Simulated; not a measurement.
# LuFe2O4, PBE: a self-consistent calculation at fixed positions

Program: an electronic-structure code (development build), plane waves with its own PAW datasets. The cell matches entry 9007824 of the Crystallography Open Database, at 0.991 times its volume per atom.

## Input

Lengths are in Å, energies in eV and positions fractional. Keys for the starting density, mixing and convergence are left out.

```yaml
crystal:
  lattice:
    - [3.429638, 0.0, 0.0]
    - [-1.714819, 2.970157, 0.0]
    - [0.0, -1.980101, 8.399822]
  atoms:
    - { symbol: Lu, position: [0.0, 0.0, 0.0] }
    - { symbol: Fe, position: [0.21518, 0.43036, 0.64554] }
    - { symbol: Fe, position: [0.78482, 0.56964, 0.35446] }
    - { symbol: O, position: [0.1281, 0.2562, 0.3843] }
    - { symbol: O, position: [0.8719, 0.7438, 0.6157] }
    - { symbol: O, position: [0.2926, 0.5852, 0.8778] }
    - { symbol: O, position: [0.7074, 0.4148, 0.1222] }
kpoints:
  mp_grid: { grid: [6, 6, 2], shift: [0.0, 0.5, 0.0] }
magnetization:
  spin_polarized: false
scf:
  occupations: { method: fermi_dirac }
  lower_state_search: "off"
hamiltonian:
  pseudopotentials: { kind: paw }
  xc: pbe
basis:
  ecutwfc: 420
```

## Result

- Free energy: -25964.7663 eV per cell, -3709.2523 eV per atom (its zero depends on the PAW datasets)
- Energy extrapolated to zero smearing: -25964.6109 eV per cell
- Valence electrons: 81
- k-points at the start of the run: 24
- Spin: not polarised

Electrons near each atom are the smooth valence density's integral over a sphere (radii in Å: Lu 1.40, Fe 1.40, O 0.95). The spheres may overlap, only waves up to 11 Å⁻¹ are summed, and the values aren't ionic charges.

| Atom | Electrons |
|---|---|
| Lu 1 | 23.13 |
| Fe 2 | 15.89 |
| Fe 3 | 15.89 |
| O 4 | 5.61 |
| O 5 | 5.61 |
| O 6 | 5.75 |
| O 7 | 5.75 |

Long-wave Fourier components of the smooth valence density, as its integral over the cell times exp(-iG·r), in electrons:

| h k l | d, Å | Re | Im |
|---|---|---|---|
| 0 0 1 | 8.400 | 4.70 | 0.00 |
| 0 0 2 | 4.200 | 15.0 | 0.00 |
| 0 1 -1 | 2.950 | 25.6 | 0.00 |
| 1 0 0 | 2.950 | 25.6 | 0.00 |
| 1 -1 0 | 2.950 | 25.6 | 0.00 |
| 0 1 0 | 2.891 | -11.3 | 0.00 |
| 1 0 -1 | 2.891 | -11.3 | 0.00 |
| 1 -1 1 | 2.891 | -11.3 | 0.00 |
| 0 0 3 | 2.800 | 35.7 | 0.00 |
| 0 1 -2 | 2.687 | 25.6 | 0.00 |
| 1 0 1 | 2.687 | 25.6 | 0.00 |
| 1 -1 -1 | 2.687 | 25.6 | 0.00 |
| 0 1 1 | 2.559 | 21.0 | 0.00 |
| 1 0 -2 | 2.559 | 21.0 | 0.00 |

This state isn't known to be the ground state.
